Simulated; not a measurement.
# O4Zr2, a composed functional: a self-consistent calculation at fixed positions

Program: an electronic-structure code (development build), plane waves with its own PAW datasets. The cell is strained, with displaced atoms. It was generated, and needn't be a real material.

## Input

Lengths are in Å, energies in eV and positions fractional. Keys for the starting density, mixing and convergence are left out.

```yaml
crystal:
  lattice:
    - [3.64647353, -0.00691406, -0.05423815]
    - [-0.00691406, 3.6122404, -0.01940181]
    - [-0.07825204, -0.02799193, 5.14944931]
  atoms:
    - { symbol: O, position: [2.338e-05, 0.47904794, 0.05175918] }
    - { symbol: O, position: [0.97661824, 0.5018261, 0.5542704] }
    - { symbol: O, position: [0.48382054, 0.98769155, 0.4508185] }
    - { symbol: O, position: [0.51735173, 0.0140883, 0.94801189] }
    - { symbol: Zr, position: [0.98955524, 0.98771219, 0.98536825] }
    - { symbol: Zr, position: [0.5027572, 0.49380287, 0.49581435] }
kpoints:
  mp_grid: { grid: [5, 5, 4], shift: [0.5, 0.0, 0.5] }
magnetization:
  spin_polarized: false
scf:
  occupations: { method: fermi_dirac }
  lower_state_search: "off"
hamiltonian:
  pseudopotentials: { kind: paw }
  xc: { exchange: b88, correlation: lyp }
basis:
  ecutwfc: 420
```

## Result

- Free energy: -10672.5740 eV per cell, -1778.7623 eV per atom (its zero depends on the PAW datasets)
- Energy extrapolated to zero smearing: -10672.5740 eV per cell
- Valence electrons: 48
- k-points at the start of the run: 50
- Spin: not polarised

Electrons near each atom are the smooth valence density's integral over a sphere (radii in Å: O 0.95, Zr 1.40). The spheres may overlap, only waves up to 11 Å⁻¹ are summed, and the values aren't ionic charges.

| Atom | Electrons |
|---|---|
| O 1 | 6.00 |
| O 2 | 6.01 |
| O 3 | 6.02 |
| O 4 | 6.03 |
| Zr 5 | 11.81 |
| Zr 6 | 11.81 |

Long-wave Fourier components of the smooth valence density, as its integral over the cell times exp(-iG·r), in electrons:

| h k l | d, Å | Re | Im |
|---|---|---|---|
| 0 0 1 | 5.147 | -0.04 | 0.76 |
| 1 0 0 | 3.645 | -0.02 | 1.38 |
| 0 1 0 | 3.612 | 0.00 | -0.39 |
| 1 0 -1 | 3.018 | 12.6 | -0.12 |
| 0 1 -1 | 2.972 | 11.7 | -1.34 |
| 0 1 1 | 2.942 | 11.5 | 0.04 |
| 1 0 1 | 2.933 | 11.1 | 1.22 |
| 0 0 2 | 2.574 | 23.3 | 1.01 |
| 1 -1 0 | 2.571 | -6.64 | -0.45 |
| 1 1 0 | 2.561 | -6.54 | -0.22 |
| 1 1 -1 | 2.319 | 0.43 | 1.68 |
| 1 -1 -1 | 2.312 | -0.33 | 1.20 |
| 1 -1 1 | 2.288 | 0.28 | 1.52 |
| 1 1 1 | 2.267 | -0.51 | 1.96 |

This state isn't known to be the ground state.
